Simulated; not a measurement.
# Ni2Mn2, a composed functional: a self-consistent calculation at fixed positions

Program: an electronic-structure code (development build), plane waves with its own PAW datasets. The cell is a known structure type with other elements put in, at an estimated volume. It was generated, and needn't be a real material.

## Input

Lengths are in Å, energies in eV and positions fractional. Keys for the starting density, mixing and convergence are left out.

```yaml
crystal:
  lattice:
    - [3.329668, 0.0, 0.0]
    - [-1.664834, 2.883581, 0.0]
    - [0.0, 0.0, 5.377955]
  atoms:
    - { symbol: Ni, position: [0.3333, 0.6667, 0.25] }
    - { symbol: Ni, position: [0.6666, 0.3333, 0.75] }
    - { symbol: Mn, position: [0.0, 0.0, 0.0] }
    - { symbol: Mn, position: [0.0, 0.0, 0.5] }
kpoints:
  mp_grid: { grid: [6, 6, 4], shift: [0.0, 0.0, 0.0] }
magnetization:
  spin_polarized: false
scf:
  occupations: { method: fermi_dirac, width: 0.0296 }
  lower_state_search: "off"
hamiltonian:
  pseudopotentials: { kind: paw }
  xc: { exchange: slater, correlation: none }
basis:
  ecutwfc: 420
```

## Result

- Free energy: -18976.3933 eV per cell, -4744.0983 eV per atom (its zero depends on the PAW datasets)
- Energy extrapolated to zero smearing: -18976.3765 eV per cell
- Valence electrons: 66
- k-points at the start of the run: 39
- Spin: not polarised

Electrons near each atom are the smooth valence density's integral over a sphere (radii in Å: Ni 1.38, Mn 1.40). The spheres may overlap, only waves up to 11 Å⁻¹ are summed, and the values aren't ionic charges.

| Atom | Electrons |
|---|---|
| Ni 1 | 17.89 |
| Ni 2 | 17.89 |
| Mn 3 | 14.70 |
| Mn 4 | 14.70 |

Long-wave Fourier components of the smooth valence density, as the integral over the cell of the density times exp(-iG·r), in electrons:

| h k l | d, Å | Re | Im |
|---|---|---|---|
| 0 1 0 | 2.884 | 6.87 | 0.00 |
| 1 0 0 | 2.884 | 6.86 | 0.00 |
| 1 -1 0 | 2.884 | 6.86 | 0.00 |
| 0 0 2 | 2.689 | -6.36 | 0.00 |
| 0 1 1 | 2.541 | 21.4 | 0.00 |
| 0 1 -1 | 2.541 | -21.4 | 0.00 |
| 1 0 1 | 2.541 | -21.4 | -0.01 |
| 1 0 -1 | 2.541 | 21.4 | 0.01 |
| 1 -1 1 | 2.541 | 21.4 | 0.01 |
| 1 -1 -1 | 2.541 | -21.4 | -0.01 |
| 0 1 2 | 1.967 | 24.8 | 0.00 |
| 0 1 -2 | 1.967 | 24.8 | 0.00 |
| 1 0 2 | 1.967 | 24.8 | 0.00 |
| 1 0 -2 | 1.967 | 24.8 | 0.00 |

This state isn't known to be the ground state. Spin polarisation was switched off, and a magnetic state may lie much lower.
